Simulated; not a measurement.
# O2HCa, PBE: a self-consistent calculation at fixed positions

Program: an electronic-structure code (development build), plane waves with its own PAW datasets. The cell is a crystal's, with a point defect. It was generated, and needn't be a real material.

## Input

Lengths are in Å, energies in eV and positions fractional. Keys for the starting density, mixing and convergence are left out.

```yaml
crystal:
  lattice:
    - [3.849453, -0.023257, -0.001763]
    - [-1.944868, 3.016438, -0.022942]
    - [-0.002413, -0.037643, 4.949707]
  atoms:
    - { symbol: O, position: [0.35457, 0.712407, 0.759379] }
    - { symbol: O, position: [0.64372, 0.323296, 0.245012] }
    - { symbol: H, position: [0.666933, 0.33287, 0.434176] }
    - { symbol: Ca, position: [0.989821, 0.980755, 0.0111] }
kpoints:
  mp_grid: { grid: [6, 6, 4], shift: [0.5, 0.5, 0.0] }
magnetization:
  spin_polarized: false
scf:
  occupations: { method: fermi_dirac }
  lower_state_search: "off"
hamiltonian:
  pseudopotentials: { kind: paw }
  xc: pbe
basis:
  ecutwfc: 420
```

## Result

- Free energy: -2968.5915 eV per cell, -742.1479 eV per atom (its zero depends on the PAW datasets)
- Energy extrapolated to zero smearing: -2968.4976 eV per cell
- Valence electrons: 23
- k-points at the start of the run: 72
- Spin: not polarised

Electrons near each atom are the smooth valence density's integral over a sphere (radii in Å: O 0.95, H 0.66, Ca 1.40). The spheres may overlap, only waves up to 11 Å⁻¹ are summed, and the values aren't ionic charges.

| Atom | Electrons |
|---|---|
| O 1 | 5.39 |
| O 2 | 5.83 |
| H 3 | 1.12 |
| Ca 4 | 8.50 |

Long-wave Fourier components of the smooth valence density, as its integral over the cell times exp(-iG·r), in electrons:

| h k l | d, Å | Re | Im |
|---|---|---|---|
| 0 0 1 | 4.949 | 7.45 | -0.90 |
| 1 -1 0 | 3.260 | 0.72 | -1.46 |
| 1 0 0 | 3.223 | -0.13 | 0.86 |
| 0 1 0 | 3.004 | 2.28 | 0.54 |
| 1 -1 1 | 2.732 | -2.09 | -0.89 |
| 1 -1 -1 | 2.713 | 12.4 | 1.17 |
| 1 0 -1 | 2.712 | -1.64 | 0.04 |
| 1 0 1 | 2.689 | 11.8 | -0.26 |
| 0 1 -1 | 2.586 | 12.6 | 0.41 |
| 0 1 1 | 2.551 | -2.58 | 1.68 |
| 0 0 2 | 2.475 | -2.74 | -0.13 |
| 1 -1 2 | 1.978 | 6.19 | -0.66 |
| 1 0 -2 | 1.972 | 6.70 | 1.04 |
| 1 -1 -2 | 1.964 | 6.73 | 0.88 |

This state isn't known to be the ground state.
